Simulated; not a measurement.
# Ge2Au2Dy2, PBE: a self-consistent calculation at fixed positions

Program: an electronic-structure code (development build), plane waves with its own PAW datasets. The cell is disordered. It was generated, and needn't be a real material.

## Input

Lengths are in Å, energies in eV and positions fractional. Keys for the starting density, mixing and convergence are left out.

```yaml
crystal:
  lattice:
    - [3.817353, 1.047911, -0.749242]
    - [-0.189845, 5.349741, -0.226472]
    - [1.262368, 1.076287, 6.095415]
  atoms:
    - { symbol: Ge, position: [0.03778, 0.838183, 0.225665] }
    - { symbol: Ge, position: [0.622974, 0.123961, 0.885762] }
    - { symbol: Au, position: [0.765227, 0.448472, 0.554446] }
    - { symbol: Au, position: [0.416418, 0.718292, 0.905522] }
    - { symbol: Dy, position: [0.461638, 0.011724, 0.488481] }
    - { symbol: Dy, position: [0.014743, 0.363647, 0.103976] }
kpoints:
  mp_grid: { grid: [5, 4, 3], shift: [0.5, 0.0, 0.5] }
magnetization:
  spin_polarized: false
scf:
  occupations: { method: fermi_dirac }
  lower_state_search: "off"
hamiltonian:
  pseudopotentials: { kind: paw }
  xc: pbe
basis:
  ecutwfc: 420
```

## Result

- Free energy: -56093.9968 eV per cell, -9348.9995 eV per atom (its zero depends on the PAW datasets)
- Energy extrapolated to zero smearing: -56093.2566 eV per cell
- Valence electrons: 106
- k-points at the start of the run: 31
- Spin: not polarised

Electrons near each atom are the smooth valence density's integral over a sphere (radii in Å: Ge 1.40, Au 1.40, Dy 1.40). The spheres may overlap, only waves up to 11 Å⁻¹ are summed, and the values aren't ionic charges.

| Atom | Electrons |
|---|---|
| Ge 1 | 13.07 |
| Ge 2 | 13.04 |
| Au 3 | 17.86 |
| Au 4 | 18.00 |
| Dy 5 | 17.98 |
| Dy 6 | 18.05 |

Long-wave Fourier components of the smooth valence density, as its integral over the cell times exp(-iG·r), in electrons:

| h k l | d, Å | Re | Im |
|---|---|---|---|
| 0 0 1 | 6.268 | 5.97 | -1.08 |
| 0 1 0 | 5.176 | 2.35 | -1.45 |
| 0 1 1 | 4.232 | -4.43 | 1.81 |
| 1 0 0 | 3.916 | -7.63 | 7.24 |
| 0 1 -1 | 3.787 | -6.56 | 5.15 |
| 1 1 0 | 3.538 | -4.87 | -17.0 |
| 1 0 1 | 3.361 | 0.85 | -38.0 |
| 1 0 -1 | 3.282 | 18.1 | 17.6 |
| 1 1 1 | 3.223 | 14.4 | 12.3 |
| 0 0 2 | 3.134 | 22.2 | -0.30 |
| 1 1 -1 | 2.955 | 6.44 | 2.29 |
| 1 -1 0 | 2.826 | -33.1 | -2.38 |
| 0 1 2 | 2.826 | -15.1 | 8.63 |
| 1 -1 -1 | 2.618 | 5.73 | 33.3 |

This state isn't known to be the ground state.
